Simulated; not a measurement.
# YPd2Sn, a composed functional +U: a self-consistent calculation at fixed positions

Program: an electronic-structure code (development build), plane waves with its own PAW datasets. The cell matches entry 1523933 of the Crystallography Open Database, at 1.017 times its volume per atom.

## Input

Lengths are in Å, energies in eV and positions fractional. Keys for the starting density, mixing and convergence are left out.

```yaml
crystal:
  lattice:
    - [0.0, 3.378911, 3.378911]
    - [3.378911, 0.0, 3.378911]
    - [3.378911, 3.378911, 0.0]
  atoms:
    - { symbol: "Y", position: [0.5, 0.5, 0.5] }
    - { symbol: Pd, position: [0.25, 0.25, 0.25] }
    - { symbol: Pd, position: [0.75, 0.75, 0.75] }
    - { symbol: Sn, position: [0.0, 0.0, 0.0] }
kpoints:
  mp_grid: { grid: [5, 5, 5], shift: [0.0, 0.0, 0.0] }
magnetization:
  spin_polarized: false
scf:
  occupations: { method: fermi_dirac }
  lower_state_search: "off"
hamiltonian:
  pseudopotentials: { kind: paw }
  xc:
    exchange: { pbe: { weight: 1.0, kappa: 1.261, mu: 0.156 } }
    correlation: pbe
  hubbard:
    projectors: all-electron-ortho-atomic
    sites: [{ species: "Y", l: d, u_eff: 3.6 }]
basis:
  ecutwfc: 420
```

## Result

- Free energy: -23638.6327 eV per cell, -5909.6582 eV per atom (its zero depends on the PAW datasets)
- Energy extrapolated to zero smearing: -23638.6060 eV per cell
- Valence electrons: 61
- k-points at the start of the run: 10
- Spin: not polarised

Electrons near each atom are the smooth valence density's integral over a sphere (radii in Å: Y 1.40, Pd 1.40, Sn 1.40). The spheres may overlap, only waves up to 11 Å⁻¹ are summed, and the values aren't ionic charges.

| Atom | Electrons |
|---|---|
| Y 1 | 8.85 |
| Pd 2 | 17.35 |
| Pd 3 | 17.35 |
| Sn 4 | 12.33 |

Eigenvalues of the Hubbard occupation matrices (for one spin):

- Y 1 4d: 0.15 0.15 0.24 0.24 0.24

Long-wave Fourier components of the smooth valence density, as its integral over the cell times exp(-iG·r), in electrons:

| h k l | d, Å | Re | Im |
|---|---|---|---|
| 0 0 1 | 3.902 | 3.18 | 0.00 |
| 0 1 0 | 3.902 | 3.18 | 0.00 |
| 1 0 0 | 3.902 | 3.18 | 0.00 |
| 1 1 1 | 3.902 | 3.18 | 0.00 |
| 0 1 1 | 3.379 | -10.6 | 0.00 |
| 1 0 1 | 3.379 | -10.6 | 0.00 |
| 1 1 0 | 3.379 | -10.6 | 0.00 |
| 0 1 -1 | 2.389 | 29.0 | 0.00 |
| 1 0 -1 | 2.389 | 29.0 | 0.00 |
| 1 1 2 | 2.389 | 29.0 | 0.00 |
| 1 2 1 | 2.389 | 29.0 | 0.00 |
| 1 -1 0 | 2.389 | 29.0 | 0.00 |
| 2 1 1 | 2.389 | 29.0 | 0.00 |
| 0 1 2 | 2.038 | 2.38 | 0.00 |

This state isn't known to be the ground state.
